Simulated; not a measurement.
# Ca2Co4P4W2S4, PBE: a self-consistent calculation at fixed positions

Program: an electronic-structure code (development build), plane waves with its own PAW datasets. The cell is a stack of two films. It was generated, and needn't be a real material.

## Input

Lengths are in Å, energies in eV and positions fractional. Keys for the starting density, mixing and convergence are left out.

```yaml
crystal:
  lattice:
    - [3.465352, 0.024654, -0.050203]
    - [1.754025, 3.005927, -0.040973]
    - [-0.430231, -0.157057, 29.669709]
  atoms:
    - { symbol: Ca, position: [0.792998, 0.692843, 0.589734] }
    - { symbol: Ca, position: [0.7253, 0.704961, 0.273386] }
    - { symbol: Co, position: [0.376542, 0.397709, 0.480179] }
    - { symbol: Co, position: [0.091317, 0.054789, 0.171126] }
    - { symbol: Co, position: [0.429782, 0.351795, 0.386123] }
    - { symbol: Co, position: [0.079211, 0.047996, 0.073336] }
    - { symbol: P, position: [0.069729, 0.064559, 0.526986] }
    - { symbol: P, position: [0.411286, 0.379597, 0.213047] }
    - { symbol: P, position: [0.080671, 0.024187, 0.341263] }
    - { symbol: P, position: [0.428101, 0.373412, 0.031028] }
    - { symbol: W, position: [0.046909, 0.37732, 0.71849] }
    - { symbol: W, position: [0.394559, 0.68752, 0.900507] }
    - { symbol: S, position: [0.049183, 0.368802, 0.851484] }
    - { symbol: S, position: [0.376626, 0.710811, 0.665877] }
    - { symbol: S, position: [0.044098, 0.353363, 0.942321] }
    - { symbol: S, position: [0.367751, 0.713257, 0.763364] }
kpoints:
  mp_grid: { grid: [6, 6, 1], shift: [0.5, 0.0, 0.5] }
magnetization:
  spin_polarized: false
scf:
  occupations: { method: fermi_dirac }
  lower_state_search: "off"
hamiltonian:
  pseudopotentials: { kind: paw }
  xc: pbe
basis:
  ecutwfc: 420
```

## Result

- Free energy: -51539.8224 eV per cell, -3221.2389 eV per atom (its zero depends on the PAW datasets)
- Energy extrapolated to zero smearing: -51539.6439 eV per cell
- Valence electrons: 160
- k-points at the start of the run: 18
- Spin: not polarised

Electrons near each atom are the smooth valence density's integral over a sphere (radii in Å: Ca 1.40, Co 1.39, P 1.39, W 1.40, S 1.32). The spheres may overlap, only waves up to 11 Å⁻¹ are summed, and the values aren't ionic charges.

| Atom | Electrons |
|---|---|
| Ca 1 | 8.67 |
| Ca 2 | 8.72 |
| Co 3 | 16.21 |
| Co 4 | 16.36 |
| Co 5 | 16.28 |
| Co 6 | 16.35 |
| P 7 | 4.54 |
| P 8 | 4.66 |
| P 9 | 4.51 |
| P 10 | 4.28 |
| W 11 | 12.48 |
| W 12 | 12.66 |
| S 13 | 5.46 |
| S 14 | 5.49 |
| S 15 | 5.69 |
| S 16 | 5.56 |

Long-wave Fourier components of the smooth valence density, as its integral over the cell times exp(-iG·r), in electrons:

| h k l | d, Å | Re | Im |
|---|---|---|---|
| 0 0 1 | 29.659 | -2.63 | -9.57 |
| 0 0 2 | 14.830 | 2.97 | -0.80 |
| 0 0 3 | 9.886 | -8.35 | -11.4 |
| 0 0 4 | 7.415 | -6.87 | 15.4 |
| 0 0 5 | 5.932 | -17.9 | 3.16 |
| 0 0 6 | 4.943 | -12.1 | -27.4 |
| 0 0 7 | 4.237 | -15.4 | -21.1 |
| 0 0 8 | 3.707 | 0.11 | 0.79 |
| 0 0 9 | 3.296 | -44.1 | -8.50 |
| 1 1 0 | 3.017 | 13.8 | -8.89 |
| 1 1 -1 | 3.010 | 8.50 | -20.7 |
| 0 1 0 | 2.993 | -9.03 | -15.5 |
| 1 1 1 | 2.992 | 19.6 | -46.5 |
| 0 1 -1 | 2.981 | 39.6 | 24.7 |

This state isn't known to be the ground state.
